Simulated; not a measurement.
# LaFeGe3, PBE +U with spin-orbit coupling: a self-consistent calculation at fixed positions

Program: an electronic-structure code (development build), plane waves with its own PAW datasets. The cell is strained, with displaced atoms. It was generated, and needn't be a real material.

## Input

Lengths are in Å, energies in eV and positions fractional. Keys for the starting density, mixing and convergence are left out.

```yaml
crystal:
  lattice:
    - [-0.035195, 4.408759, 0.022274]
    - [4.366693, -0.035195, -0.168843]
    - [2.35858, 2.161344, -5.038511]
  atoms:
    - { symbol: La, position: [0.019483, 0.018259, 0.99563] }
    - { symbol: Fe, position: [0.623472, 0.67061, 0.681017] }
    - { symbol: Ge, position: [0.422498, 0.419026, 0.1222] }
    - { symbol: Ge, position: [0.778428, 0.257405, 0.46781] }
    - { symbol: Ge, position: [0.242338, 0.764379, 0.496722] }
kpoints:
  mp_grid: { grid: [5, 5, 4], shift: [0.5, 0.5, 0.5] }
magnetization:
  noncollinear: true
  spin_orbit: true
scf:
  occupations: { method: fermi_dirac }
hamiltonian:
  pseudopotentials: { kind: paw_fr }
  xc: pbe
  hubbard:
    projectors: all-electron-ortho-atomic
    sites: [{ species: Fe, l: d, u_eff: 5.03 }]
basis:
  ecutwfc: 420
```

## Result

- Free energy: -23618.6034 eV per cell, -4723.7207 eV per atom (its zero depends on the PAW datasets)
- Energy extrapolated to zero smearing: -23618.5625 eV per cell
- Valence electrons: 69
- k-points at the start of the run: 50
- Spin: spinor wavefunctions, with every site's spin moment under 0.01 μB

Electrons near each atom are the smooth valence density's integral over a sphere (radii in Å: La 1.40, Fe 1.40, Ge 1.40). The spheres may overlap, only waves up to 11 Å⁻¹ are summed, and the values aren't ionic charges.

| Atom | Electrons |
|---|---|
| La 1 | 8.26 |
| Fe 2 | 16.21 |
| Ge 3 | 13.18 |
| Ge 4 | 13.03 |
| Ge 5 | 13.08 |

Eigenvalues of the Hubbard occupation matrices (spin and orbital together):

- Fe 2 3d: 0.22 0.22 0.76 0.76 0.83 0.83 0.85 0.85 0.88 0.88

Long-wave Fourier components of the smooth valence density, as its integral over the cell times exp(-iG·r), in electrons:

| h k l | d, Å | Re | Im |
|---|---|---|---|
| 0 0 1 | 4.954 | -13.7 | 2.00 |
| 0 1 1 | 4.107 | -15.2 | -8.51 |
| 1 0 0 | 4.041 | -10.9 | 3.15 |
| 1 0 1 | 4.014 | -9.67 | -10.0 |
| 0 1 0 | 3.879 | -9.67 | 5.45 |
| 1 -1 0 | 3.123 | 5.81 | 3.15 |
| 1 1 1 | 3.075 | 5.51 | 3.62 |
| 0 1 2 | 2.736 | 12.9 | 5.95 |
| 1 -1 -1 | 2.719 | 26.2 | -6.61 |
| 1 1 2 | 2.671 | 22.7 | 5.32 |
| 1 0 -1 | 2.655 | 6.71 | -4.56 |
| 1 0 2 | 2.631 | 7.93 | 8.30 |
| 1 -1 1 | 2.571 | 19.5 | 3.53 |
| 1 1 0 | 2.558 | 22.0 | -5.61 |

A later search on this cell and these settings reached a lower state, so the state above isn't the ground state.
